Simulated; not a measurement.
# BiCs2, PBE: a self-consistent calculation at fixed positions

Program: an electronic-structure code (development build), plane waves with its own PAW datasets. The cell is a known structure type with other elements put in, at an estimated volume. It was generated, and needn't be a real material.

## Input

Lengths are in Å, energies in eV and positions fractional. Keys for the starting density, mixing and convergence are left out.

```yaml
crystal:
  lattice:
    - [0.0, 4.005314, 4.005314]
    - [4.005314, 0.0, 4.005314]
    - [4.005314, 4.005314, 0.0]
  atoms:
    - { symbol: Bi, position: [0.0, 0.0, 0.0] }
    - { symbol: Cs, position: [0.25, 0.25, 0.25] }
    - { symbol: Cs, position: [0.75, 0.75, 0.75] }
kpoints:
  mp_grid: { grid: [4, 4, 4], shift: [0.0, 0.0, 0.0] }
magnetization:
  spin_polarized: false
scf:
  occupations: { method: fermi_dirac }
  lower_state_search: "off"
hamiltonian:
  pseudopotentials: { kind: paw }
  xc: pbe
basis:
  ecutwfc: 420
```

## Result

- Free energy: -23737.5682 eV per cell, -7912.5227 eV per atom (its zero depends on the PAW datasets)
- Energy extrapolated to zero smearing: -23737.5014 eV per cell
- Valence electrons: 33
- k-points at the start of the run: 8
- Spin: not polarised

Electrons near each atom are the smooth valence density's integral over a sphere (radii in Å: Bi 1.40, Cs 1.40). The spheres may overlap, only waves up to 11 Å⁻¹ are summed, and the values aren't ionic charges.

| Atom | Electrons |
|---|---|
| Bi 1 | 13.02 |
| Cs 2 | 6.74 |
| Cs 3 | 6.74 |

Long-wave Fourier components of the smooth valence density, as its integral over the cell times exp(-iG·r), in electrons:

| h k l | d, Å | Re | Im |
|---|---|---|---|
| 0 0 1 | 4.625 | 11.4 | 0.00 |
| 0 1 0 | 4.625 | 11.4 | 0.00 |
| 1 0 0 | 4.625 | 11.4 | 0.00 |
| 1 1 1 | 4.625 | 11.4 | 0.00 |
| 0 1 1 | 4.005 | 0.95 | 0.00 |
| 1 0 1 | 4.005 | 0.95 | 0.00 |
| 1 1 0 | 4.005 | 0.95 | 0.00 |
| 0 1 -1 | 2.832 | 12.6 | 0.00 |
| 1 0 -1 | 2.832 | 12.6 | 0.00 |
| 1 1 2 | 2.832 | 12.6 | 0.00 |
| 1 2 1 | 2.832 | 12.6 | 0.00 |
| 1 -1 0 | 2.832 | 12.6 | 0.00 |
| 2 1 1 | 2.832 | 12.6 | 0.00 |
| 0 1 2 | 2.415 | 5.90 | 0.00 |

This state isn't known to be the ground state.
